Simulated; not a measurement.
# Cd4Pr4, PBE: a self-consistent calculation at fixed positions

Program: an electronic-structure code (development build), plane waves with its own PAW datasets. The cell is strained, with displaced atoms. It was generated, and needn't be a real material.

## Input

Lengths are in Å, energies in eV and positions fractional. Keys for the starting density, mixing and convergence are left out.

```yaml
crystal:
  lattice:
    - [7.506374, 3.713981, -0.055891]
    - [-0.033972, 7.495905, -0.029428]
    - [-0.021298, -0.015222, 3.894201]
  atoms:
    - { symbol: Cd, position: [0.985829, 0.995147, 0.956672] }
    - { symbol: Cd, position: [0.958806, 0.496802, 0.977507] }
    - { symbol: Cd, position: [0.516574, 0.255729, 0.004489] }
    - { symbol: Cd, position: [0.498945, 0.759292, 0.980785] }
    - { symbol: Pr, position: [0.254552, 0.147764, 0.497864], spin: 2.0 }
    - { symbol: Pr, position: [0.235924, 0.635848, 0.471387], spin: 2.0 }
    - { symbol: Pr, position: [0.770085, 0.370394, 0.498875], spin: 2.0 }
    - { symbol: Pr, position: [0.772864, 0.893435, 0.426598], spin: 2.0 }
kpoints:
  mp_grid: { grid: [3, 3, 5], shift: [0.5, 0.5, 0.0] }
magnetization:
  spin_polarized: true
scf:
  occupations: { method: fermi_dirac }
hamiltonian:
  pseudopotentials: { kind: paw }
  xc: pbe
basis:
  ecutwfc: 420
```

## Result

- Free energy: -60757.5415 eV per cell, -7594.6927 eV per atom (its zero depends on the PAW datasets)
- Energy extrapolated to zero smearing: -60757.1108 eV per cell
- Valence electrons: 132
- k-points at the start of the run: 23
- Spin: collinear
- Total spin moment of the cell: about 10.8 μB

Electrons near each atom are the smooth valence density's integral over a sphere (radii in Å: Cd 1.40, Pr 1.40). The spheres may overlap, only waves up to 11 Å⁻¹ are summed, and the values aren't ionic charges. The spin moments are the program's own, from other spheres that don't overlap.

| Atom | Electrons | Spin moment, μB |
|---|---|---|
| Cd 1 | 18.92 | 0.04 |
| Cd 2 | 18.91 | 0.04 |
| Cd 3 | 18.84 | 0.04 |
| Cd 4 | 18.77 | 0.04 |
| Pr 5 | 10.45 | 2.41 |
| Pr 6 | 10.45 | 2.39 |
| Pr 7 | 10.53 | 2.23 |
| Pr 8 | 10.52 | 2.25 |

Long-wave Fourier components of the smooth valence density, as its integral over the cell times exp(-iG·r), in electrons:

| h k l | d, Å | Re | Im |
|---|---|---|---|
| 1 0 0 | 7.523 | 3.09 | 8.11 |
| 0 1 0 | 6.734 | 0.83 | -1.49 |
| 1 1 0 | 6.685 | 2.28 | -0.46 |
| 1 -1 0 | 4.186 | -2.60 | -2.34 |
| 2 1 0 | 4.151 | -0.05 | -1.46 |
| 0 0 1 | 3.894 | 32.1 | 2.93 |
| 2 0 0 | 3.761 | 30.1 | 10.5 |
| 1 2 0 | 3.748 | 31.7 | 8.31 |
| 1 0 -1 | 3.474 | -4.09 | 3.05 |
| 1 0 1 | 3.443 | -2.27 | 11.1 |
| 1 1 -1 | 3.382 | -4.53 | -5.67 |
| 0 1 -1 | 3.374 | -0.22 | 1.11 |
| 0 1 1 | 3.368 | 0.48 | 1.96 |
| 0 2 0 | 3.367 | -1.53 | 4.39 |

This state isn't known to be the ground state. An open f shell has many self-consistent states, and a run often ends in a higher one.
